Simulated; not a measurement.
# S6Tl4Sn2, PBE: a self-consistent calculation at fixed positions

Program: an electronic-structure code (development build), plane waves with its own PAW datasets. The cell is strained, with displaced atoms. It was generated, and needn't be a real material.

## Input

Lengths are in Å, energies in eV and positions fractional. Keys for the starting density, mixing and convergence are left out.

```yaml
crystal:
  lattice:
    - [0.061168, 3.845842, 0.031333]
    - [11.627136, -1.739155, -0.00331]
    - [0.518418, -0.051875, -7.668049]
  atoms:
    - { symbol: S, position: [0.0646, 0.169647, 0.990712] }
    - { symbol: S, position: [0.906743, 0.828469, 0.995444] }
    - { symbol: Tl, position: [0.493372, 0.010943, 0.775961] }
    - { symbol: Tl, position: [0.436469, 0.99956, 0.283516] }
    - { symbol: Tl, position: [0.344443, 0.679481, 0.792568] }
    - { symbol: Tl, position: [0.654618, 0.320234, 0.205147] }
    - { symbol: Sn, position: [0.109501, 0.297017, 0.71138] }
    - { symbol: Sn, position: [0.820321, 0.711064, 0.292211] }
    - { symbol: S, position: [0.097716, 0.17864, 0.474114] }
    - { symbol: S, position: [0.912538, 0.825062, 0.523756] }
    - { symbol: S, position: [0.683949, 0.436231, 0.719269] }
    - { symbol: S, position: [0.309142, 0.56141, 0.280751] }
kpoints:
  mp_grid: { grid: [5, 2, 3], shift: [0.5, 0.0, 0.0] }
magnetization:
  spin_polarized: false
scf:
  occupations: { method: fermi_dirac }
  lower_state_search: "off"
hamiltonian:
  pseudopotentials: { kind: paw }
  xc: pbe
basis:
  ecutwfc: 420
```

## Result

- Free energy: -63241.5812 eV per cell, -5270.1318 eV per atom (its zero depends on the PAW datasets)
- Energy extrapolated to zero smearing: -63241.5787 eV per cell
- Valence electrons: 116
- k-points at the start of the run: 16
- Spin: not polarised

Electrons near each atom are the smooth valence density's integral over a sphere (radii in Å: S 1.32, Tl 1.40, Sn 1.40). The spheres may overlap, only waves up to 11 Å⁻¹ are summed, and the values aren't ionic charges.

| Atom | Electrons |
|---|---|
| S 1 | 5.20 |
| S 2 | 5.17 |
| Tl 3 | 11.14 |
| Tl 4 | 11.13 |
| Tl 5 | 11.15 |
| Tl 6 | 11.14 |
| Sn 7 | 12.26 |
| Sn 8 | 12.25 |
| S 9 | 5.27 |
| S 10 | 5.30 |
| S 11 | 5.23 |
| S 12 | 5.19 |

Long-wave Fourier components of the smooth valence density, as its integral over the cell times exp(-iG·r), in electrons:

| h k l | d, Å | Re | Im |
|---|---|---|---|
| 0 1 0 | 11.627 | 6.96 | -0.74 |
| 0 0 1 | 7.668 | -2.45 | 0.61 |
| 0 1 1 | 6.607 | 7.28 | -0.74 |
| 0 1 -1 | 6.213 | -5.71 | -0.16 |
| 0 2 0 | 5.814 | -16.6 | -0.27 |
| 0 2 1 | 4.789 | -1.65 | -0.16 |
| 0 2 -1 | 4.491 | 1.76 | -0.66 |
| 0 3 0 | 3.876 | 30.2 | -2.61 |
| 0 0 2 | 3.834 | -39.3 | 7.13 |
| 1 0 0 | 3.813 | -4.87 | -0.78 |
| 1 -1 0 | 3.773 | -1.58 | -1.07 |
| 0 1 2 | 3.716 | -7.93 | 7.17 |
| 0 1 -2 | 3.571 | 22.0 | -5.82 |
| 0 3 1 | 3.556 | 0.62 | 0.63 |

This state isn't known to be the ground state.
